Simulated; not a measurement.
# SnRb2Cd6, a composed functional: a self-consistent calculation at fixed positions

Program: an electronic-structure code (development build), plane waves with its own PAW datasets. The cell is a known structure type with other elements put in, then strained and with its atoms displaced. It was generated, and needn't be a real material.

## Input

Lengths are in Å, energies in eV and positions fractional. Keys for the starting density, mixing and convergence are left out.

```yaml
crystal:
  lattice:
    - [-0.094089, 5.056267, 4.888238]
    - [5.141335, -0.261646, 5.055795]
    - [4.994698, 5.077187, -0.115009]
  atoms:
    - { symbol: Sn, position: [0.001785, 0.019149, 0.964335] }
    - { symbol: Rb, position: [0.247175, 0.259068, 0.229149] }
    - { symbol: Rb, position: [0.764913, 0.748935, 0.747965] }
    - { symbol: Cd, position: [0.758203, 0.248187, 0.252628] }
    - { symbol: Cd, position: [0.22638, 0.755568, 0.244092] }
    - { symbol: Cd, position: [0.238834, 0.741177, 0.770714] }
    - { symbol: Cd, position: [0.744627, 0.2028, 0.782285] }
    - { symbol: Cd, position: [0.219699, 0.258293, 0.748272] }
    - { symbol: Cd, position: [0.775041, 0.742702, 0.244489] }
kpoints:
  mp_grid: { grid: [2, 2, 2], shift: [0, 0, 0] }
magnetization:
  spin_polarized: false
scf:
  occupations: { method: fermi_dirac, width: 0.0274 }
hamiltonian:
  pseudopotentials: { kind: paw }
  xc:
    exchange: pbe
    correlation: pbe
    exx: { coeff: 0.26, omega: 0.327 }
basis:
  ecutwfc: 420
```

## Result

The hybrid ran on the mesh above. Its free energy and density were then corrected to a 3×3×3 mesh, by adding the change that a PBE run showed between the two meshes.

- Free energy: -62111.4046 eV per cell, -6901.2672 eV per atom (its zero depends on the PAW datasets)
- Valence electrons: 152
- k-points at the start of the run: 8
- Spin: not polarised

Electrons near each atom are the smooth valence density's integral over a sphere (radii in Å: Sn 1.40, Rb 1.40, Cd 1.40). The spheres may overlap, only waves up to 11 Å⁻¹ are summed, and the values aren't ionic charges.

| Atom | Electrons |
|---|---|
| Sn 1 | 13.06 |
| Rb 2 | 7.51 |
| Rb 3 | 7.51 |
| Cd 4 | 18.71 |
| Cd 5 | 18.73 |
| Cd 6 | 18.80 |
| Cd 7 | 18.91 |
| Cd 8 | 18.88 |
| Cd 9 | 18.75 |

Long-wave Fourier components of the smooth valence density, as its integral over the cell times exp(-iG·r), in electrons:

| h k l | d, Å | Re | Im |
|---|---|---|---|
| 0 1 0 | 6.122 | 14.7 | -0.65 |
| 0 0 1 | 5.897 | 19.0 | 2.17 |
| 1 0 0 | 5.861 | 22.9 | 0.15 |
| 1 1 1 | 5.723 | 13.9 | 1.29 |
| 1 0 1 | 5.187 | 32.6 | 0.81 |
| 0 1 1 | 5.111 | 32.4 | 4.25 |
| 1 1 0 | 5.024 | 31.5 | 7.81 |
| 1 -1 0 | 3.728 | -10.4 | 3.45 |
| 0 1 -1 | 3.712 | -9.37 | -6.47 |
| 1 2 1 | 3.598 | -11.6 | 6.42 |
| 1 0 -1 | 3.568 | -10.3 | -0.41 |
| 1 1 2 | 3.559 | -10.7 | 6.89 |
| 2 1 1 | 3.514 | -8.43 | -8.39 |
| 1 -1 1 | 3.208 | -6.26 | 3.88 |

This state isn't known to be the ground state.
